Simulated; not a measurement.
# Mn2F4, PBE +U: a self-consistent calculation at fixed positions

Program: an electronic-structure code (development build), plane waves with its own PAW datasets. The cell is a known structure type with other elements put in, at an estimated volume. It was generated, and needn't be a real material.

## Input

Lengths are in Å, energies in eV and positions fractional. Keys for the starting density, mixing and convergence are left out.

```yaml
crystal:
  lattice:
    - [5.00089125, 0.0, 0.0]
    - [0.0, 5.00089125, 0.0]
    - [0.0, 0.0, 3.28734425]
  atoms:
    - { symbol: Mn, position: [0.0, 0.0, 0.0], spin: 5.0 }
    - { symbol: Mn, position: [0.5, 0.5, 0.5], spin: -5.0 }
    - { symbol: F, position: [0.304, 0.304, 0.0] }
    - { symbol: F, position: [0.696, 0.696, 0.0] }
    - { symbol: F, position: [0.804, 0.196, 0.5] }
    - { symbol: F, position: [0.196, 0.804, 0.5] }
kpoints:
  mp_grid: { grid: [4, 4, 6], shift: [0.5, 0.5, 0.5] }
magnetization:
  spin_polarized: true
scf:
  occupations: { method: gaussian, width: 0.0287 }
hamiltonian:
  pseudopotentials: { kind: paw }
  xc: pbe
  hubbard:
    projectors: all-electron-ortho-atomic
    sites: [{ species: Mn, l: d, u_eff: 3.16 }]
basis:
  ecutwfc: 420
```

## Result

- Free energy: -11033.3192 eV per cell, -1838.8865 eV per atom (its zero depends on the PAW datasets)
- Energy extrapolated to zero smearing: -11033.3192 eV per cell
- Valence electrons: 58
- k-points at the start of the run: 18
- Spin: collinear
- Total spin moment of the cell: about 0.0 μB

Electrons near each atom are the smooth valence density's integral over a sphere (radii in Å: Mn 1.40, F 0.96). The spheres may overlap, only waves up to 11 Å⁻¹ are summed, and the values aren't ionic charges. The spin moments are the program's own, from other spheres that don't overlap.

| Atom | Electrons | Spin moment, μB |
|---|---|---|
| Mn 1 | 13.97 | 4.26 |
| Mn 2 | 13.97 | -4.26 |
| F 3 | 6.73 | -0.03 |
| F 4 | 6.73 | -0.03 |
| F 5 | 6.73 | 0.03 |
| F 6 | 6.73 | 0.03 |

Long-wave Fourier components of the smooth valence density, as its integral over the cell times exp(-iG·r), in electrons:

| h k l | d, Å | Re | Im |
|---|---|---|---|
| 1 1 0 | 3.536 | 24.9 | 0.00 |
| 1 -1 0 | 3.536 | 24.9 | 0.00 |
| 0 1 1 | 2.747 | 12.6 | 0.00 |
| 0 1 -1 | 2.747 | 12.6 | 0.00 |
| 1 0 1 | 2.747 | 12.6 | 0.00 |
| 1 0 -1 | 2.747 | 12.6 | 0.00 |
| 0 2 0 | 2.500 | 3.20 | 0.00 |
| 2 0 0 | 2.500 | 3.20 | 0.00 |
| 1 1 1 | 2.408 | -17.0 | 0.00 |
| 1 1 -1 | 2.408 | -17.0 | 0.00 |
| 1 -1 1 | 2.408 | 17.0 | 0.00 |
| 1 -1 -1 | 2.408 | 17.0 | 0.00 |
| 1 2 0 | 2.236 | 10.6 | 0.00 |
| 1 -2 0 | 2.236 | -10.6 | 0.00 |

This state isn't known to be the ground state.
